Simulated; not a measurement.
# NiFLi, a composed functional: a self-consistent calculation at fixed positions

Program: an electronic-structure code (development build), plane waves with its own PAW datasets. The cell is a known structure type with other elements put in, then strained and with its atoms displaced. It was generated, and needn't be a real material.

## Input

Lengths are in Å, energies in eV and positions fractional. Keys for the starting density, mixing and convergence are left out.

```yaml
crystal:
  lattice:
    - [1.922287, 3.276506, -0.037759]
    - [-1.945448, 3.289878, -0.072533]
    - [0.032757, -0.059983, 3.545962]
  atoms:
    - { symbol: Ni, position: [0.632433, 0.638485, 0.955691] }
    - { symbol: F, position: [0.663995, 0.674656, 0.510994] }
    - { symbol: Li, position: [0.015417, 0.991639, 0.530682] }
kpoints:
  mp_grid: { grid: [5, 5, 5], shift: [0.5, 0.0, 0.5] }
magnetization:
  spin_polarized: false
scf:
  occupations: { method: fermi_dirac }
  lower_state_search: "off"
hamiltonian:
  pseudopotentials: { kind: paw }
  xc: { exchange: { rpw86: 0.74, rpbe: 0.26 }, correlation: pbe }
basis:
  ecutwfc: 420
```

## Result

- Free energy: -6880.2420 eV per cell, -2293.4140 eV per atom (its zero depends on the PAW datasets)
- Energy extrapolated to zero smearing: -6880.2385 eV per cell
- Valence electrons: 28
- k-points at the start of the run: 63
- Spin: not polarised

Electrons near each atom are the smooth valence density's integral over a sphere (radii in Å: Ni 1.38, F 0.96, Li 1.40). The spheres may overlap, only waves up to 11 Å⁻¹ are summed, and the values aren't ionic charges.

| Atom | Electrons |
|---|---|
| Ni 1 | 18.55 |
| F 2 | 6.89 |
| Li 3 | 2.67 |

Long-wave Fourier components of the smooth valence density, as its integral over the cell times exp(-iG·r), in electrons:

| h k l | d, Å | Re | Im |
|---|---|---|---|
| 0 0 1 | 3.544 | 6.52 | 4.87 |
| 0 1 0 | 3.341 | -9.83 | 16.0 |
| 1 0 0 | 3.322 | -10.6 | 15.1 |
| 1 1 0 | 3.282 | -2.89 | -18.9 |
| 0 1 -1 | 2.472 | -4.15 | 6.69 |
| 1 1 -1 | 2.449 | -4.26 | -7.27 |
| 1 0 -1 | 2.426 | -4.30 | 6.84 |
| 1 0 1 | 2.422 | -9.75 | 2.60 |
| 0 1 1 | 2.393 | -9.78 | 2.60 |
| 1 1 1 | 2.369 | 2.97 | -7.64 |
| 1 -1 0 | 1.934 | 15.4 | 0.42 |
| 1 2 0 | 1.910 | 13.7 | 5.11 |
| 2 1 0 | 1.899 | 13.4 | 5.43 |
| 0 0 2 | 1.772 | 13.0 | 4.12 |

This state isn't known to be the ground state.
